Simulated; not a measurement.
# Gd3Zn6, a composed functional: a self-consistent calculation at fixed positions

Program: an electronic-structure code (development build), plane waves with its own PAW datasets. The cell is a slab in vacuum. It was generated, and needn't be a real material.

## Input

Lengths are in Å, energies in eV and positions fractional. Keys for the starting density, mixing and convergence are left out.

```yaml
crystal:
  lattice:
    - [4.271004, 0.0, 0.0]
    - [0.000202, 4.239602, 0.0]
    - [0.0, 0.0, 23.822357]
  atoms:
    - { symbol: Gd, position: [0.415509, 0.991166, 0.12948] }
    - { symbol: Gd, position: [0.917022, 0.001259, 0.284419] }
    - { symbol: Gd, position: [0.440724, 0.02065, 0.440599] }
    - { symbol: Zn, position: [0.914565, 0.51616, 0.079134] }
    - { symbol: Zn, position: [0.414731, 0.506971, 0.23567] }
    - { symbol: Zn, position: [0.912695, 0.500205, 0.384529] }
    - { symbol: Zn, position: [0.406894, 0.514799, 0.029445] }
    - { symbol: Zn, position: [0.930048, 0.492353, 0.180145] }
    - { symbol: Zn, position: [0.404543, 0.494066, 0.337642] }
kpoints:
  mp_grid: { grid: [4, 4, 1], shift: [0.5, 0.0, 0.0] }
magnetization:
  spin_polarized: false
scf:
  occupations: { method: fermi_dirac }
  lower_state_search: "off"
hamiltonian:
  pseudopotentials: { kind: paw }
  xc: { exchange: { rpw86: 0.45, b88: 0.55 }, correlation: vwn5 }
basis:
  ecutwfc: 420
```

## Result

- Free energy: -48562.3929 eV per cell, -5395.8214 eV per atom (its zero depends on the PAW datasets)
- Energy extrapolated to zero smearing: -48562.0510 eV per cell
- Valence electrons: 126
- k-points at the start of the run: 8
- Spin: not polarised

Electrons near each atom are the smooth valence density's integral over a sphere (radii in Å: Gd 1.40, Zn 1.40). The spheres may overlap, only waves up to 11 Å⁻¹ are summed, and the values aren't ionic charges.

| Atom | Electrons |
|---|---|
| Gd 1 | 15.83 |
| Gd 2 | 15.82 |
| Gd 3 | 15.78 |
| Zn 4 | 11.41 |
| Zn 5 | 11.45 |
| Zn 6 | 11.39 |
| Zn 7 | 11.15 |
| Zn 8 | 11.46 |
| Zn 9 | 11.51 |

Long-wave Fourier components of the smooth valence density, as its integral over the cell times exp(-iG·r), in electrons:

| h k l | d, Å | Re | Im |
|---|---|---|---|
| 0 0 1 | 23.822 | 5.04 | -85.4 |
| 0 0 2 | 11.911 | -9.61 | -1.28 |
| 0 0 3 | 7.941 | 4.59 | -25.9 |
| 0 0 4 | 5.956 | -9.39 | -3.48 |
| 0 0 5 | 4.764 | -0.57 | -12.2 |
| 1 0 0 | 4.271 | -11.1 | -6.52 |
| 0 1 0 | 4.240 | -19.7 | 0.45 |
| 1 0 1 | 4.204 | 0.20 | -1.27 |
| 1 0 -1 | 4.204 | 2.89 | -2.81 |
| 0 1 1 | 4.174 | -16.4 | 16.9 |
| 0 1 -1 | 4.174 | -16.7 | -9.06 |
| 1 0 2 | 4.020 | -15.6 | -6.39 |
| 1 0 -2 | 4.020 | -12.3 | -5.11 |
| 0 1 2 | 3.994 | 4.75 | 3.99 |

This state isn't known to be the ground state.
